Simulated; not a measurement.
# PaNa3F8, r2SCAN: a self-consistent calculation at fixed positions

Program: an electronic-structure code (development build), plane waves with its own PAW datasets. The cell is strained, with displaced atoms. It was generated, and needn't be a real material.

## Input

Lengths are in Å, energies in eV and positions fractional. Keys for the starting density, mixing and convergence are left out.

```yaml
crystal:
  lattice:
    - [-0.015058, 5.457035, -0.015956]
    - [5.442114, -0.015058, -0.027877]
    - [2.741317, 2.736893, -5.431024]
  atoms:
    - { symbol: Pa, position: [0.006151, 0.996052, 0.996263] }
    - { symbol: Na, position: [0.258682, 0.742466, 0.500617] }
    - { symbol: Na, position: [0.743542, 0.25449, 0.508363] }
    - { symbol: Na, position: [0.503162, 0.494931, 0.991042] }
    - { symbol: F, position: [0.372584, 0.357298, 0.762408] }
    - { symbol: F, position: [0.360754, 0.895964, 0.770362] }
    - { symbol: F, position: [0.885536, 0.870975, 0.761239] }
    - { symbol: F, position: [0.877834, 0.356407, 0.767688] }
    - { symbol: F, position: [0.663007, 0.101332, 0.2398] }
    - { symbol: F, position: [0.673521, 0.663467, 0.209655] }
    - { symbol: F, position: [0.109508, 0.636691, 0.238646] }
    - { symbol: F, position: [0.105648, 0.117258, 0.237278] }
kpoints:
  mp_grid: { grid: [4, 4, 4], shift: [0.0, 0.0, 0.5] }
magnetization:
  spin_polarized: false
scf:
  occupations: { method: cold, width: 0.0513 }
  lower_state_search: "off"
hamiltonian:
  pseudopotentials: { kind: paw }
  xc: r2scan
basis:
  ecutwfc: 500
```

## Result

- Free energy: -24621.2877 eV per cell, -2051.7740 eV per atom (its zero depends on the PAW datasets)
- Energy extrapolated to zero smearing: -24621.2877 eV per cell
- Valence electrons: 96
- k-points at the start of the run: 32
- Spin: not polarised

Electrons near each atom are the smooth valence density's integral over a sphere (radii in Å: Pa 1.40, Na 1.40, F 0.96). The spheres may overlap, only waves up to 11 Å⁻¹ are summed, and the values aren't ionic charges.

| Atom | Electrons |
|---|---|
| Pa 1 | 9.79 |
| Na 2 | 8.28 |
| Na 3 | 8.35 |
| Na 4 | 8.33 |
| F 5 | 6.76 |
| F 6 | 6.77 |
| F 7 | 6.75 |
| F 8 | 6.75 |
| F 9 | 6.76 |
| F 10 | 6.80 |
| F 11 | 6.76 |
| F 12 | 6.75 |

Long-wave Fourier components of the smooth valence density, as its integral over the cell times exp(-iG·r), in electrons:

| h k l | d, Å | Re | Im |
|---|---|---|---|
| 0 0 1 | 5.409 | 6.54 | 1.27 |
| 1 0 1 | 4.884 | 4.37 | -2.41 |
| 0 1 1 | 4.882 | 4.78 | -0.32 |
| 1 0 0 | 4.861 | 4.37 | 2.18 |
| 0 1 0 | 4.841 | 3.81 | 0.65 |
| 1 -1 0 | 3.864 | -0.04 | -0.89 |
| 1 1 1 | 3.843 | -0.41 | 0.89 |
| 1 1 2 | 3.150 | 26.1 | -0.19 |
| 1 -1 -1 | 3.149 | 23.2 | -1.08 |
| 1 -1 1 | 3.139 | 28.8 | -0.99 |
| 1 1 0 | 3.116 | 23.5 | 0.96 |
| 0 1 2 | 3.020 | -4.71 | 0.42 |
| 1 0 2 | 3.017 | -3.98 | -1.75 |
| 1 0 -1 | 3.000 | -4.56 | 3.60 |

This state isn't known to be the ground state.
